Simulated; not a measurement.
# Rh2Cl8S2, a composed functional: a self-consistent calculation at fixed positions

Program: an electronic-structure code (development build), plane waves with its own PAW datasets. The cell is a known structure type with other elements put in, then strained and with its atoms displaced. It was generated, and needn't be a real material.

## Input

Lengths are in Å, energies in eV and positions fractional. Keys for the starting density, mixing and convergence are left out.

```yaml
crystal:
  lattice:
    - [8.172295, 0.011269, -0.035014]
    - [-2.171068, 5.672061, -0.001468]
    - [-1.716696, -0.156351, 6.639113]
  atoms:
    - { symbol: Rh, position: [0.758795, 0.089103, 0.251589] }
    - { symbol: Rh, position: [0.180357, 0.844955, 0.73374] }
    - { symbol: Cl, position: [0.525879, 0.055398, 0.248909] }
    - { symbol: Cl, position: [0.491862, 0.924359, 0.752116] }
    - { symbol: Cl, position: [0.089588, 0.156081, 0.361198] }
    - { symbol: Cl, position: [0.923559, 0.870528, 0.641305] }
    - { symbol: S, position: [0.689908, 0.307167, 0.934338] }
    - { symbol: S, position: [0.307785, 0.742073, 0.017884] }
    - { symbol: Cl, position: [0.740357, 0.425175, 0.435066] }
    - { symbol: Cl, position: [0.29457, 0.512461, 0.568928] }
    - { symbol: Cl, position: [0.892584, 0.779273, 0.120732] }
    - { symbol: Cl, position: [0.078665, 0.214379, 0.872007] }
kpoints:
  mp_grid: { grid: [3, 3, 3], shift: [0.0, 0.0, 0.0] }
magnetization:
  spin_polarized: false
scf:
  occupations: { method: fermi_dirac }
  lower_state_search: "off"
hamiltonian:
  pseudopotentials: { kind: paw }
  xc:
    exchange: { pbe: { weight: 1.0, kappa: 0.89, mu: 0.15 } }
    correlation: pbe
total_charge: 1
basis:
  ecutwfc: 420
```

## Result

- Free energy: -22993.0512 eV per cell, -1916.0876 eV per atom (its zero depends on the PAW datasets)
- Energy extrapolated to zero smearing: -22992.8645 eV per cell
- Valence electrons: 101
- k-points at the start of the run: 14
- Spin: not polarised

Electrons near each atom are the smooth valence density's integral over a sphere (radii in Å: Rh 1.40, Cl 1.28, S 1.32). The spheres may overlap, only waves up to 11 Å⁻¹ are summed, and the values aren't ionic charges.

| Atom | Electrons |
|---|---|
| Rh 1 | 16.62 |
| Rh 2 | 16.34 |
| Cl 3 | 6.90 |
| Cl 4 | 6.08 |
| Cl 5 | 6.04 |
| Cl 6 | 6.27 |
| S 7 | 4.82 |
| S 8 | 5.16 |
| Cl 9 | 6.03 |
| Cl 10 | 5.97 |
| Cl 11 | 5.97 |
| Cl 12 | 5.96 |

Long-wave Fourier components of the smooth valence density, as its integral over the cell times exp(-iG·r), in electrons:

| h k l | d, Å | Re | Im |
|---|---|---|---|
| 1 0 0 | 7.400 | 10.4 | 2.81 |
| 0 0 1 | 6.631 | -2.06 | 1.75 |
| 1 0 -1 | 5.686 | -33.1 | -3.38 |
| 0 1 0 | 5.673 | 27.4 | 2.45 |
| 1 -1 0 | 5.539 | -15.2 | 1.59 |
| 1 -1 -1 | 4.632 | -21.1 | -0.45 |
| 1 0 1 | 4.425 | 27.3 | 6.13 |
| 0 1 -1 | 4.365 | 24.1 | 6.00 |
| 0 1 1 | 4.258 | -15.9 | -2.42 |
| 1 -1 1 | 3.951 | 9.85 | 0.29 |
| 1 1 0 | 3.891 | 20.6 | 6.98 |
| 2 -1 0 | 3.762 | 15.7 | -6.99 |
| 2 0 0 | 3.700 | -16.7 | -7.05 |
| 2 -1 -1 | 3.661 | 5.57 | 5.62 |

This state isn't known to be the ground state.
